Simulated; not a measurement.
# S2Pd3Cs, PBE: a self-consistent calculation at fixed positions

Program: an electronic-structure code (development build), plane waves with its own PAW datasets. The cell is a known structure type with other elements put in, then strained and with its atoms displaced. It was generated, and needn't be a real material.

## Input

Lengths are in Å, energies in eV and positions fractional. Keys for the starting density, mixing and convergence are left out.

```yaml
crystal:
  lattice:
    - [5.958201, -0.047273, 0.055609]
    - [-3.02004, 5.157715, -0.029915]
    - [0.045623, -0.001999, 4.858377]
  atoms:
    - { symbol: S, position: [0.665013, 0.334558, 0.291048] }
    - { symbol: S, position: [0.335631, 0.669904, 0.701648] }
    - { symbol: Pd, position: [0.503095, 0.993929, 0.004109] }
    - { symbol: Pd, position: [0.009268, 0.508068, 0.005504] }
    - { symbol: Pd, position: [0.496385, 0.503681, 0.001863] }
    - { symbol: Cs, position: [0.000799, 0.99656, 0.496874] }
kpoints:
  mp_grid: { grid: [4, 4, 4], shift: [0.5, 0.0, 0.0] }
magnetization:
  spin_polarized: false
scf:
  occupations: { method: fermi_dirac }
  lower_state_search: "off"
hamiltonian:
  pseudopotentials: { kind: paw }
  xc: pbe
basis:
  ecutwfc: 420
```

## Result

- Free energy: -28395.4923 eV per cell, -4732.5820 eV per atom (its zero depends on the PAW datasets)
- Energy extrapolated to zero smearing: -28395.4311 eV per cell
- Valence electrons: 75
- k-points at the start of the run: 32
- Spin: not polarised

Electrons near each atom are the smooth valence density's integral over a sphere (radii in Å: S 1.32, Pd 1.40, Cs 1.40). The spheres may overlap, only waves up to 11 Å⁻¹ are summed, and the values aren't ionic charges.

| Atom | Electrons |
|---|---|
| S 1 | 5.64 |
| S 2 | 5.66 |
| Pd 3 | 17.41 |
| Pd 4 | 17.43 |
| Pd 5 | 17.36 |
| Cs 6 | 6.69 |

Long-wave Fourier components of the smooth valence density, as its integral over the cell times exp(-iG·r), in electrons:

| h k l | d, Å | Re | Im |
|---|---|---|---|
| 1 -1 0 | 5.188 | -13.9 | 1.49 |
| 0 1 0 | 5.134 | -13.9 | 1.91 |
| 1 0 0 | 5.117 | -14.1 | -0.96 |
| 0 0 1 | 4.858 | 37.0 | -1.26 |
| 1 -1 1 | 3.576 | -21.6 | 1.96 |
| 1 0 1 | 3.551 | -10.7 | -0.69 |
| 0 1 -1 | 3.530 | -10.6 | 0.95 |
| 0 1 1 | 3.527 | -21.4 | 1.52 |
| 1 -1 -1 | 3.517 | -10.6 | 0.93 |
| 1 0 -1 | 3.496 | -21.2 | -0.63 |
| 1 -2 0 | 2.988 | -3.47 | 0.80 |
| 2 -1 0 | 2.978 | -3.54 | -0.96 |
| 1 1 0 | 2.947 | -3.55 | 0.99 |
| 2 -2 0 | 2.594 | 30.6 | -0.54 |

This state isn't known to be the ground state.
